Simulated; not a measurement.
# Lu4Zn4, r2SCAN: a self-consistent calculation at fixed positions

Program: an electronic-structure code (development build), plane waves with its own PAW datasets. The cell is strained, with displaced atoms. It was generated, and needn't be a real material.

## Input

Lengths are in Å, energies in eV and positions fractional. Keys for the starting density, mixing and convergence are left out.

```yaml
crystal:
  lattice:
    - [3.569506, 0.029377, -3.519743]
    - [0.03264, 7.233596, -0.026115]
    - [3.628304, 0.003263, 3.57854]
  atoms:
    - { symbol: Lu, position: [0.082525, 0.024731, 0.928746] }
    - { symbol: Lu, position: [0.992802, 0.507806, 0.017291] }
    - { symbol: Lu, position: [0.447845, 0.98138, 0.505192] }
    - { symbol: Lu, position: [0.542552, 0.496299, 0.487612] }
    - { symbol: Zn, position: [0.057035, 0.242779, 0.425645] }
    - { symbol: Zn, position: [0.952106, 0.74535, 0.506891] }
    - { symbol: Zn, position: [0.62754, 0.257546, 0.997248] }
    - { symbol: Zn, position: [0.525955, 0.718789, 0.03091] }
kpoints:
  mp_grid: { grid: [4, 3, 4], shift: [0.0, 0.5, 0.5] }
magnetization:
  spin_polarized: false
scf:
  occupations: { method: fermi_dirac, width: 0.1247 }
  lower_state_search: "off"
hamiltonian:
  pseudopotentials: { kind: paw }
  xc: r2scan
basis:
  ecutwfc: 500
```

## Result

- Free energy: -72278.3680 eV per cell, -9034.7960 eV per atom (its zero depends on the PAW datasets)
- Energy extrapolated to zero smearing: -72278.2474 eV per cell
- Valence electrons: 148
- k-points at the start of the run: 24
- Spin: not polarised

Electrons near each atom are the smooth valence density's integral over a sphere (radii in Å: Lu 1.40, Zn 1.40). The spheres may overlap, only waves up to 11 Å⁻¹ are summed, and the values aren't ionic charges.

| Atom | Electrons |
|---|---|
| Lu 1 | 22.83 |
| Lu 2 | 22.87 |
| Lu 3 | 22.85 |
| Lu 4 | 22.81 |
| Zn 5 | 11.33 |
| Zn 6 | 11.28 |
| Zn 7 | 11.31 |
| Zn 8 | 11.27 |

Long-wave Fourier components of the smooth valence density, as its integral over the cell times exp(-iG·r), in electrons:

| h k l | d, Å | Re | Im |
|---|---|---|---|
| 0 1 0 | 7.233 | -2.93 | -0.48 |
| 0 0 1 | 5.096 | -1.23 | -0.15 |
| 1 0 0 | 5.012 | 1.28 | -2.19 |
| 0 1 1 | 4.168 | -5.94 | 8.05 |
| 0 1 -1 | 4.163 | -2.99 | -18.3 |
| 1 1 0 | 4.142 | -1.55 | -29.4 |
| 1 -1 0 | 4.098 | 1.62 | -17.3 |
| 0 2 0 | 3.617 | 37.5 | -6.47 |
| 1 0 1 | 3.598 | 40.5 | 5.91 |
| 1 0 -1 | 3.549 | 33.6 | -2.05 |
| 1 1 1 | 3.234 | 4.67 | 5.61 |
| 1 -1 1 | 3.210 | -2.74 | 9.43 |
| 1 1 -1 | 3.195 | 7.07 | -8.91 |
| 1 -1 -1 | 3.177 | -18.7 | -0.66 |

This state isn't known to be the ground state.
